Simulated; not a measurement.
# Ag2Ti2S4, PBE: a self-consistent calculation at fixed positions

Program: an electronic-structure code (development build), plane waves with its own PAW datasets. The cell is a known structure type with other elements put in, at an estimated volume. It was generated, and needn't be a real material.

## Input

Lengths are in Å, energies in eV and positions fractional. Keys for the starting density, mixing and convergence are left out.

```yaml
crystal:
  lattice:
    - [3.46507992, 0.0, 6.77175516]
    - [-1.73253996, 3.00084805, 0.0]
    - [3.46507992, 0.0, -6.77175516]
  atoms:
    - { symbol: Ag, position: [0.43915, 0.6667, 0.89415] }
    - { symbol: Ag, position: [0.93915, 0.6667, 0.39415] }
    - { symbol: Ti, position: [0.0, 0.0, 0.0], spin: 1, spin_axis: [-0.07237, 0.88472, -0.46047] }
    - { symbol: Ti, position: [0.5, 0.0, 0.5], spin: 1, spin_axis: [-0.1526, 0.82893, -0.53814] }
    - { symbol: S, position: [0.25965, 0.6667, 0.07365] }
    - { symbol: S, position: [0.75965, 0.6667, 0.57365] }
    - { symbol: S, position: [0.24035, 0.3333, 0.42635] }
    - { symbol: S, position: [0.74035, 0.3333, 0.92635] }
kpoints:
  mp_grid: { grid: [4, 6, 4], shift: [0.5, 0.0, 0.5] }
magnetization:
  noncollinear: true
  spin_orbit: false
scf:
  occupations: { method: fermi_dirac }
hamiltonian:
  pseudopotentials: { kind: paw }
  xc: pbe
basis:
  ecutwfc: 420
```

## Result

- Free energy: -23794.7313 eV per cell, -2974.3414 eV per atom (its zero depends on the PAW datasets)
- Energy extrapolated to zero smearing: -23794.6388 eV per cell
- Valence electrons: 86
- k-points at the start of the run: 48
- Spin: spinor wavefunctions
- Total spin moment of the cell: about (0.0, 0.0, 0.0) μB

Electrons near each atom are the smooth valence density's integral over a sphere (radii in Å: Ag 1.40, Ti 1.40, S 1.32). The spheres may overlap, only waves up to 11 Å⁻¹ are summed, and the values aren't ionic charges. The spin moments are the program's own, under a smooth weight round each atom that overlaps its neighbours', so an atom can show some of a neighbour's spin and they needn't add up to the total.

| Atom | Electrons | Spin moment (x, y, z), μB |
|---|---|---|
| Ag 1 | 17.99 | 0.00, 0.00, 0.00 |
| Ag 2 | 17.99 | 0.00, 0.00, 0.00 |
| Ti 3 | 11.38 | 0.00, -0.01, 0.01 |
| Ti 4 | 11.38 | 0.00, -0.01, 0.01 |
| S 5 | 5.58 | 0.00, 0.00, 0.00 |
| S 6 | 5.58 | 0.00, 0.00, 0.00 |
| S 7 | 5.60 | 0.00, 0.00, 0.00 |
| S 8 | 5.60 | 0.00, 0.00, 0.00 |

Long-wave Fourier components of the smooth valence density, as its integral over the cell times exp(-iG·r), in electrons:

| h k l | d, Å | Re | Im |
|---|---|---|---|
| 1 0 -1 | 6.772 | -4.03 | 9.60 |
| 2 0 -2 | 3.386 | 30.2 | -14.6 |
| 0 1 0 | 3.001 | -3.32 | 21.9 |
| 1 0 1 | 3.001 | -3.32 | -21.9 |
| 1 -1 1 | 3.001 | -3.34 | 21.9 |
| 1 1 -1 | 2.744 | 24.5 | -22.9 |
| 1 -1 -1 | 2.744 | 21.7 | 16.3 |
| 0 0 2 | 2.744 | 24.5 | 22.9 |
| 0 1 -2 | 2.744 | 21.7 | 16.3 |
| 2 0 0 | 2.744 | 21.7 | 16.3 |
| 2 -1 0 | 2.744 | 24.5 | -22.9 |
| 3 0 -3 | 2.257 | -7.00 | 14.6 |
| 2 1 -2 | 2.246 | 17.0 | 19.5 |
| 2 -1 -2 | 2.246 | -7.77 | -9.05 |

This state isn't known to be the ground state.
